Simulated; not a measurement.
# Cl2Y2, PBE: a self-consistent calculation at fixed positions

Program: an electronic-structure code (development build), plane waves with its own PAW datasets. The cell matches entry 4344519 of the Crystallography Open Database, at 0.998 times its volume per atom.

## Input

Lengths are in Å, energies in eV and positions fractional. Keys for the starting density, mixing and convergence are left out.

```yaml
crystal:
  lattice:
    - [3.750154, 0.0, 0.0]
    - [-1.875077, 3.247732, 0.0]
    - [0.0, -2.165151, 9.169754]
  atoms:
    - { symbol: Cl, position: [0.3883, 0.7766, 0.1649] }
    - { symbol: Cl, position: [0.6117, 0.2234, 0.8351] }
    - { symbol: "Y", position: [0.21683, 0.43366, 0.65049] }
    - { symbol: "Y", position: [0.78317, 0.56634, 0.34951] }
kpoints:
  mp_grid: { grid: [6, 6, 2], shift: [0.0, 0.0, 0.5] }
magnetization:
  spin_polarized: false
scf:
  occupations: { method: fermi_dirac }
  lower_state_search: "off"
hamiltonian:
  pseudopotentials: { kind: paw }
  xc: pbe
basis:
  ecutwfc: 420
```

## Result

- Free energy: -9862.2943 eV per cell, -2465.5736 eV per atom (its zero depends on the PAW datasets)
- Energy extrapolated to zero smearing: -9862.1982 eV per cell
- Valence electrons: 36
- k-points at the start of the run: 21
- Spin: not polarised

Electrons near each atom are the smooth valence density's integral over a sphere (radii in Å: Cl 1.28, Y 1.40). The spheres may overlap, only waves up to 11 Å⁻¹ are summed, and the values aren't ionic charges.

| Atom | Electrons |
|---|---|
| Cl 1 | 6.26 |
| Cl 2 | 6.26 |
| Y 3 | 8.83 |
| Y 4 | 8.83 |

Long-wave Fourier components of the smooth valence density, as its integral over the cell times exp(-iG·r), in electrons:

| h k l | d, Å | Re | Im |
|---|---|---|---|
| 0 0 1 | 9.170 | -5.05 | 0.00 |
| 0 0 2 | 4.585 | -9.50 | 0.00 |
| 0 1 -1 | 3.225 | -3.57 | 0.00 |
| 1 0 0 | 3.225 | -3.57 | 0.00 |
| 1 -1 0 | 3.225 | -3.57 | 0.00 |
| 0 1 0 | 3.161 | -8.78 | 0.00 |
| 1 0 -1 | 3.161 | -8.78 | 0.00 |
| 1 -1 1 | 3.161 | -8.78 | 0.00 |
| 0 0 3 | 3.057 | 2.92 | 0.00 |
| 1 0 1 | 2.937 | 0.39 | 0.00 |
| 1 -1 -1 | 2.937 | 0.39 | 0.00 |
| 0 1 -2 | 2.937 | 0.39 | 0.00 |
| 0 1 1 | 2.797 | 14.2 | 0.00 |
| 1 0 -2 | 2.797 | 14.2 | 0.00 |

This state isn't known to be the ground state.
